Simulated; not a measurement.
# Zn7S8, PBE: a self-consistent calculation at fixed positions

Program: an electronic-structure code (development build), plane waves with its own PAW datasets. The cell is a crystal's, with a point defect. It was generated, and needn't be a real material.

## Input

Lengths are in Å, energies in eV and positions fractional. Keys for the starting density, mixing and convergence are left out.

```yaml
crystal:
  lattice:
    - [0.0, 5.36937061, 5.36937061]
    - [5.36937061, 0.0, 5.36937061]
    - [5.36937061, 5.36937061, 0.0]
  atoms:
    - { symbol: Zn, position: [0.0, 0.0, 0.5] }
    - { symbol: Zn, position: [0.0, 0.5, 0.0] }
    - { symbol: Zn, position: [0.0, 0.5, 0.5] }
    - { symbol: Zn, position: [0.5, 0.0, 0.0] }
    - { symbol: Zn, position: [0.5, 0.0, 0.5] }
    - { symbol: Zn, position: [0.5, 0.5, 0.0] }
    - { symbol: Zn, position: [0.5, 0.5, 0.5] }
    - { symbol: S, position: [0.123410354, 0.123410354, 0.123410354], spin: 0.25 }
    - { symbol: S, position: [0.123410354, 0.123410354, 0.629768937], spin: 0.25 }
    - { symbol: S, position: [0.123410354, 0.629768937, 0.123410354], spin: 0.25 }
    - { symbol: S, position: [0.125, 0.625, 0.625] }
    - { symbol: S, position: [0.629768937, 0.123410354, 0.123410354], spin: 0.25 }
    - { symbol: S, position: [0.625, 0.125, 0.625] }
    - { symbol: S, position: [0.625, 0.625, 0.125] }
    - { symbol: S, position: [0.625, 0.625, 0.625] }
kpoints:
  mp_grid: { grid: [3, 3, 3], shift: [0.0, 0.0, 0.0] }
magnetization:
  spin_polarized: true
scf:
  occupations: { method: fermi_dirac, width: 0.0366 }
hamiltonian:
  pseudopotentials: { kind: paw }
  xc: pbe
basis:
  ecutwfc: 420
total_charge: -1
```

## Result

- Free energy: -30453.6201 eV per cell, -2030.2413 eV per atom (its zero depends on the PAW datasets)
- Energy extrapolated to zero smearing: -30453.6057 eV per cell
- Valence electrons: 133
- k-points at the start of the run: 4
- Spin: collinear
- Total spin moment of the cell: about 0.7 μB

Electrons near each atom are the smooth valence density's integral over a sphere (radii in Å: Zn 1.40, S 1.32). The spheres may overlap, only waves up to 11 Å⁻¹ are summed, and the values aren't ionic charges. The spin moments are the program's own, from other spheres that don't overlap.

| Atom | Electrons | Spin moment, μB |
|---|---|---|
| Zn 1 | 11.54 | 0.01 |
| Zn 2 | 11.54 | 0.01 |
| Zn 3 | 11.54 | 0.01 |
| Zn 4 | 11.54 | 0.01 |
| Zn 5 | 11.54 | 0.01 |
| Zn 6 | 11.54 | 0.01 |
| Zn 7 | 11.57 | 0.00 |
| S 8 | 5.36 | 0.11 |
| S 9 | 5.36 | 0.11 |
| S 10 | 5.36 | 0.11 |
| S 11 | 5.50 | 0.01 |
| S 12 | 5.36 | 0.11 |
| S 13 | 5.50 | 0.01 |
| S 14 | 5.50 | 0.01 |
| S 15 | 5.50 | 0.01 |

Long-wave Fourier components of the smooth valence density, as its integral over the cell times exp(-iG·r), in electrons:

| h k l | d, Å | Re | Im |
|---|---|---|---|
| 1 1 1 | 6.200 | -10.4 | -0.10 |
| 0 0 1 | 6.200 | -10.4 | 0.10 |
| 0 1 0 | 6.200 | -10.4 | 0.10 |
| 1 0 0 | 6.200 | -10.4 | 0.10 |
| 0 1 1 | 5.369 | -10.1 | 0.00 |
| 1 0 1 | 5.369 | -10.1 | 0.00 |
| 1 1 0 | 5.369 | -10.1 | 0.00 |
| 1 2 1 | 3.797 | -9.26 | 0.00 |
| 2 1 1 | 3.797 | -9.26 | 0.00 |
| 0 1 -1 | 3.797 | -9.26 | 0.00 |
| 1 0 -1 | 3.797 | -9.26 | 0.00 |
| 1 1 2 | 3.797 | -9.26 | 0.00 |
| 1 -1 0 | 3.797 | -9.26 | 0.00 |
| 0 2 1 | 3.238 | -8.64 | 0.04 |

This state isn't known to be the ground state.
